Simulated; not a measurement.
# LaMg3, PBE0: a self-consistent calculation at fixed positions

Program: an electronic-structure code (development build), plane waves with its own PAW datasets. The cell matches entry 1522791 of the Crystallography Open Database, at 0.981 times its volume per atom.

## Input

Lengths are in Å, energies in eV and positions fractional. Keys for the starting density, mixing and convergence are left out.

```yaml
crystal:
  lattice:
    - [0.0, 3.722384, 3.722384]
    - [3.722384, 0.0, 3.722384]
    - [3.722384, 3.722384, 0.0]
  atoms:
    - { symbol: La, position: [0.0, 0.0, 0.0] }
    - { symbol: Mg, position: [0.5, 0.5, 0.5] }
    - { symbol: Mg, position: [0.25, 0.25, 0.25] }
    - { symbol: Mg, position: [0.75, 0.75, 0.75] }
kpoints:
  mp_grid: { grid: [3, 3, 3], shift: [0, 0, 0] }
magnetization:
  spin_polarized: false
scf:
  occupations: { method: fermi_dirac }
hamiltonian:
  pseudopotentials: { kind: paw }
  xc: pbe0
basis:
  ecutwfc: 420
```

## Result

The hybrid ran on the mesh above. Its free energy and density were then corrected to a 4×4×4 mesh, by adding the change that a PBE run showed between the two meshes.

- Free energy: -12026.7434 eV per cell, -3006.6859 eV per atom (its zero depends on the PAW datasets)
- Valence electrons: 41
- k-points at the start of the run: 4
- Spin: not polarised

Electrons near each atom are the smooth valence density's integral over a sphere (radii in Å: La 1.40, Mg 1.40). The spheres may overlap, only waves up to 11 Å⁻¹ are summed, and the values aren't ionic charges.

| Atom | Electrons |
|---|---|
| La 1 | 8.24 |
| Mg 2 | 8.85 |
| Mg 3 | 8.96 |
| Mg 4 | 8.96 |

Long-wave Fourier components of the smooth valence density, as its integral over the cell times exp(-iG·r), in electrons:

| h k l | d, Å | Re | Im |
|---|---|---|---|
| 0 0 1 | 4.298 | -1.86 | 0.00 |
| 0 1 0 | 4.298 | -1.86 | 0.00 |
| 1 0 0 | 4.298 | -1.86 | 0.00 |
| 1 1 1 | 4.298 | -1.86 | 0.00 |
| 0 1 1 | 3.722 | -2.39 | 0.00 |
| 1 0 1 | 3.722 | -2.39 | 0.00 |
| 1 1 0 | 3.722 | -2.39 | 0.00 |
| 0 1 -1 | 2.632 | 23.0 | 0.00 |
| 1 0 -1 | 2.632 | 23.0 | 0.00 |
| 1 1 2 | 2.632 | 23.0 | 0.00 |
| 1 2 1 | 2.632 | 23.0 | 0.00 |
| 1 -1 0 | 2.632 | 23.0 | 0.00 |
| 2 1 1 | 2.632 | 23.0 | 0.00 |
| 0 1 2 | 2.245 | -4.00 | 0.00 |

This state isn't known to be the ground state.
